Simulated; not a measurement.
# Nb5H10Mn8Ir8, PBE: a self-consistent calculation at fixed positions

Program: an electronic-structure code (development build), plane waves with its own PAW datasets. The cell is a stack of two films. It was generated, and needn't be a real material.

## Input

Lengths are in Å, energies in eV and positions fractional. Keys for the starting density, mixing and convergence are left out.

```yaml
crystal:
  lattice:
    - [4.272219, 0.029057, -0.063352]
    - [0.023769, 3.48934, 0.008232]
    - [-0.364903, 0.057968, 23.995089]
  atoms:
    - { symbol: Nb, position: [0.012343, 0.835509, 0.031299] }
    - { symbol: Nb, position: [0.528421, 0.297365, 0.095914] }
    - { symbol: Nb, position: [0.019416, 0.810496, 0.160884] }
    - { symbol: Nb, position: [0.514649, 0.311651, 0.229459] }
    - { symbol: Nb, position: [0.023904, 0.832356, 0.289116] }
    - { symbol: H, position: [0.256163, 0.32142, 0.030744] }
    - { symbol: H, position: [0.760756, 0.800969, 0.095058] }
    - { symbol: H, position: [0.254049, 0.324766, 0.161745] }
    - { symbol: H, position: [0.746743, 0.799943, 0.228108] }
    - { symbol: H, position: [0.257852, 0.325764, 0.288974] }
    - { symbol: H, position: [0.755784, 0.305435, 0.032932] }
    - { symbol: H, position: [0.240873, 0.793063, 0.097487] }
    - { symbol: H, position: [0.74635, 0.314901, 0.161133] }
    - { symbol: H, position: [0.25702, 0.807863, 0.228642] }
    - { symbol: H, position: [0.757231, 0.304963, 0.29261] }
    - { symbol: Mn, position: [0.350988, 0.898994, 0.378658] }
    - { symbol: Mn, position: [0.340073, 0.914651, 0.539849] }
    - { symbol: Mn, position: [0.340119, 0.916248, 0.700027] }
    - { symbol: Mn, position: [0.341105, 0.908824, 0.864575] }
    - { symbol: Mn, position: [0.86592, 0.920405, 0.455634] }
    - { symbol: Mn, position: [0.844342, 0.919821, 0.619163] }
    - { symbol: Mn, position: [0.841815, 0.913817, 0.782197] }
    - { symbol: Mn, position: [0.848142, 0.913429, 0.944805] }
    - { symbol: Ir, position: [0.848699, 0.425125, 0.376551] }
    - { symbol: Ir, position: [0.812193, 0.445831, 0.540106] }
    - { symbol: Ir, position: [0.852336, 0.410869, 0.699051] }
    - { symbol: Ir, position: [0.846445, 0.41627, 0.863561] }
    - { symbol: Ir, position: [0.346296, 0.410189, 0.457267] }
    - { symbol: Ir, position: [0.344531, 0.408942, 0.625272] }
    - { symbol: Ir, position: [0.341157, 0.420713, 0.78306] }
    - { symbol: Ir, position: [0.352357, 0.403657, 0.946049] }
kpoints:
  mp_grid: { grid: [4, 5, 1], shift: [0.5, 0.0, 0.0] }
magnetization:
  spin_polarized: false
scf:
  occupations: { method: fermi_dirac }
  lower_state_search: "off"
hamiltonian:
  pseudopotentials: { kind: paw }
  xc: pbe
basis:
  ecutwfc: 420
```

## Result

- Free energy: -149589.0946 eV per cell, -4825.4547 eV per atom (its zero depends on the PAW datasets)
- Energy extrapolated to zero smearing: -149588.4897 eV per cell
- Valence electrons: 331
- k-points at the start of the run: 10
- Spin: not polarised

Electrons near each atom are the smooth valence density's integral over a sphere (radii in Å: Nb 1.40, H 0.66, Mn 1.40, Ir 1.40). The spheres may overlap, only waves up to 11 Å⁻¹ are summed, and the values aren't ionic charges.

| Atom | Electrons |
|---|---|
| Nb 1 | 11.67 |
| Nb 2 | 11.55 |
| Nb 3 | 11.55 |
| Nb 4 | 11.57 |
| Nb 5 | 11.57 |
| H 6 | 0.71 |
| H 7 | 0.77 |
| H 8 | 0.75 |
| H 9 | 0.76 |
| H 10 | 0.73 |
| H 11 | 0.72 |
| H 12 | 0.77 |
| H 13 | 0.77 |
| H 14 | 0.79 |
| H 15 | 0.73 |
| Mn 16 | 14.58 |
| Mn 17 | 14.56 |
| Mn 18 | 14.71 |
| Mn 19 | 14.60 |
| Mn 20 | 14.61 |
| Mn 21 | 14.69 |
| Mn 22 | 14.57 |
| Mn 23 | 14.88 |
| Ir 24 | 15.95 |
| Ir 25 | 15.90 |
| Ir 26 | 15.95 |
| Ir 27 | 15.91 |
| Ir 28 | 15.93 |
| Ir 29 | 15.97 |
| Ir 30 | 15.90 |
| Ir 31 | 15.81 |

Long-wave Fourier components of the smooth valence density, as its integral over the cell times exp(-iG·r), in electrons:

| h k l | d, Å | Re | Im |
|---|---|---|---|
| 0 0 1 | 23.987 | -26.7 | 42.2 |
| 0 0 2 | 11.993 | 7.62 | 16.8 |
| 0 0 3 | 7.996 | -5.94 | -0.85 |
| 0 0 4 | 5.997 | -12.5 | 15.8 |
| 0 0 5 | 4.797 | 2.75 | 1.89 |
| 1 0 0 | 4.271 | 9.16 | -1.12 |
| 1 0 -1 | 4.226 | 3.08 | 4.09 |
| 1 0 1 | 4.183 | 3.26 | -4.31 |
| 1 0 -2 | 4.062 | -1.17 | -2.96 |
| 0 0 6 | 3.998 | -10.3 | -0.59 |
| 1 0 2 | 3.985 | 2.04 | 6.05 |
| 1 0 -3 | 3.815 | 11.1 | -0.22 |
| 1 0 3 | 3.721 | 8.60 | -2.72 |
| 1 0 -4 | 3.529 | -0.64 | 1.63 |

This state isn't known to be the ground state.
